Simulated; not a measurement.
# Lu2Si2Al, PBE: a self-consistent calculation at fixed positions

Program: an electronic-structure code (development build), plane waves with its own PAW datasets. The cell is strained, with displaced atoms. It was generated, and needn't be a real material.

## Input

Lengths are in Å, energies in eV and positions fractional. Keys for the starting density, mixing and convergence are left out.

```yaml
crystal:
  lattice:
    - [0.014693, 0.010496, 4.00147]
    - [4.193115, -2.854664, 2.008762]
    - [4.125089, 2.77539, -1.977854]
  atoms:
    - { symbol: Lu, position: [0.561138, 0.689148, 0.774741] }
    - { symbol: Lu, position: [0.502505, 0.283591, 0.30648] }
    - { symbol: Si, position: [0.740627, 0.77038, 0.303366] }
    - { symbol: Si, position: [0.165546, 0.276989, 0.73331] }
    - { symbol: Al, position: [0.020896, 0.028129, 0.972493] }
kpoints:
  mp_grid: { grid: [6, 4, 4], shift: [0.0, 0.0, 0.5] }
magnetization:
  spin_polarized: false
scf:
  occupations: { method: gaussian, width: 0.2973 }
  lower_state_search: "off"
hamiltonian:
  pseudopotentials: { kind: paw }
  xc: pbe
basis:
  ecutwfc: 420
```

## Result

- Free energy: -31275.5333 eV per cell, -6255.1067 eV per atom (its zero depends on the PAW datasets)
- Energy extrapolated to zero smearing: -31275.4854 eV per cell
- Valence electrons: 61
- k-points at the start of the run: 48
- Spin: not polarised

Electrons near each atom are the smooth valence density's integral over a sphere (radii in Å: Lu 1.40, Si 1.40, Al 1.40). The spheres may overlap, only waves up to 11 Å⁻¹ are summed, and the values aren't ionic charges.

| Atom | Electrons |
|---|---|
| Lu 1 | 23.01 |
| Lu 2 | 23.02 |
| Si 3 | 3.53 |
| Si 4 | 3.72 |
| Al 5 | 2.56 |

Long-wave Fourier components of the smooth valence density, as its integral over the cell times exp(-iG·r), in electrons:

| h k l | d, Å | Re | Im |
|---|---|---|---|
| 0 1 0 | 4.710 | -10.7 | -1.33 |
| 0 0 1 | 4.627 | -3.51 | 1.45 |
| 0 1 1 | 4.159 | -31.3 | 5.17 |
| 1 1 0 | 3.616 | 1.82 | -1.36 |
| 1 0 -1 | 3.595 | 8.41 | -1.18 |
| 1 0 0 | 3.272 | -33.4 | 7.14 |
| 1 1 -1 | 3.255 | -35.0 | -5.46 |
| 0 1 -1 | 2.820 | 29.0 | 10.8 |
| 1 2 0 | 2.585 | 28.4 | -0.93 |
| 1 -1 -1 | 2.578 | 26.2 | -0.82 |
| 1 1 1 | 2.565 | 29.0 | -11.0 |
| 1 0 -2 | 2.542 | 27.4 | 8.72 |
| 0 2 1 | 2.507 | 19.7 | -1.79 |
| 0 1 2 | 2.469 | 12.8 | -5.69 |

This state isn't known to be the ground state.
